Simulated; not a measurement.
# Ca2ClF2, r2SCAN: a self-consistent calculation at fixed positions

Program: an electronic-structure code (development build), plane waves with its own PAW datasets. The cell is a crystal's, with a point defect. It was generated, and needn't be a real material.

## Input

Lengths are in Å, energies in eV and positions fractional. Keys for the starting density, mixing and convergence are left out.

```yaml
crystal:
  lattice:
    - [3.81378, -0.09075, 0.090766]
    - [-0.09075, 3.88071, -0.092117]
    - [0.158921, -0.161287, 6.584421]
  atoms:
    - { symbol: Ca, position: [0.256859, 0.249208, 0.195845] }
    - { symbol: Ca, position: [0.756651, 0.753636, 0.802027] }
    - { symbol: Cl, position: [0.748513, 0.751022, 0.346445] }
    - { symbol: F, position: [0.748835, 0.254164, 0.995664] }
    - { symbol: F, position: [0.251221, 0.754021, 0.006256] }
kpoints:
  mp_grid: { grid: [5, 5, 3], shift: [0.5, 0.5, 0.0] }
magnetization:
  spin_polarized: false
scf:
  occupations: { method: fermi_dirac }
  lower_state_search: "off"
hamiltonian:
  pseudopotentials: { kind: paw }
  xc: r2scan
basis:
  ecutwfc: 500
```

## Result

- Free energy: -6356.6068 eV per cell, -1271.3214 eV per atom (its zero depends on the PAW datasets)
- Energy extrapolated to zero smearing: -6356.5759 eV per cell
- Valence electrons: 41
- k-points at the start of the run: 38
- Spin: not polarised

Electrons near each atom are the smooth valence density's integral over a sphere (radii in Å: Ca 1.40, Cl 1.28, F 0.96). The spheres may overlap, only waves up to 11 Å⁻¹ are summed, and the values aren't ionic charges.

| Atom | Electrons |
|---|---|
| Ca 1 | 8.49 |
| Ca 2 | 8.43 |
| Cl 3 | 6.30 |
| F 4 | 6.78 |
| F 5 | 6.78 |

Long-wave Fourier components of the smooth valence density, as its integral over the cell times exp(-iG·r), in electrons:

| h k l | d, Å | Re | Im |
|---|---|---|---|
| 0 0 1 | 6.573 | 15.4 | -5.02 |
| 0 1 0 | 3.874 | 0.21 | 4.63 |
| 1 0 0 | 3.808 | -0.15 | 4.55 |
| 0 1 -1 | 3.408 | 7.80 | -2.49 |
| 1 0 1 | 3.363 | -8.55 | -1.86 |
| 0 0 2 | 3.287 | 0.73 | 3.36 |
| 0 1 1 | 3.272 | -7.55 | -2.23 |
| 1 0 -1 | 3.231 | 8.22 | -2.77 |
| 1 -1 0 | 2.780 | 3.06 | -0.57 |
| 1 1 0 | 2.656 | -2.68 | 0.24 |
| 1 -1 1 | 2.624 | -8.70 | -2.63 |
| 0 1 -2 | 2.566 | 7.88 | -1.08 |
| 1 0 2 | 2.547 | -9.31 | -0.76 |
| 1 -1 -1 | 2.501 | -8.15 | 1.64 |

This state isn't known to be the ground state.
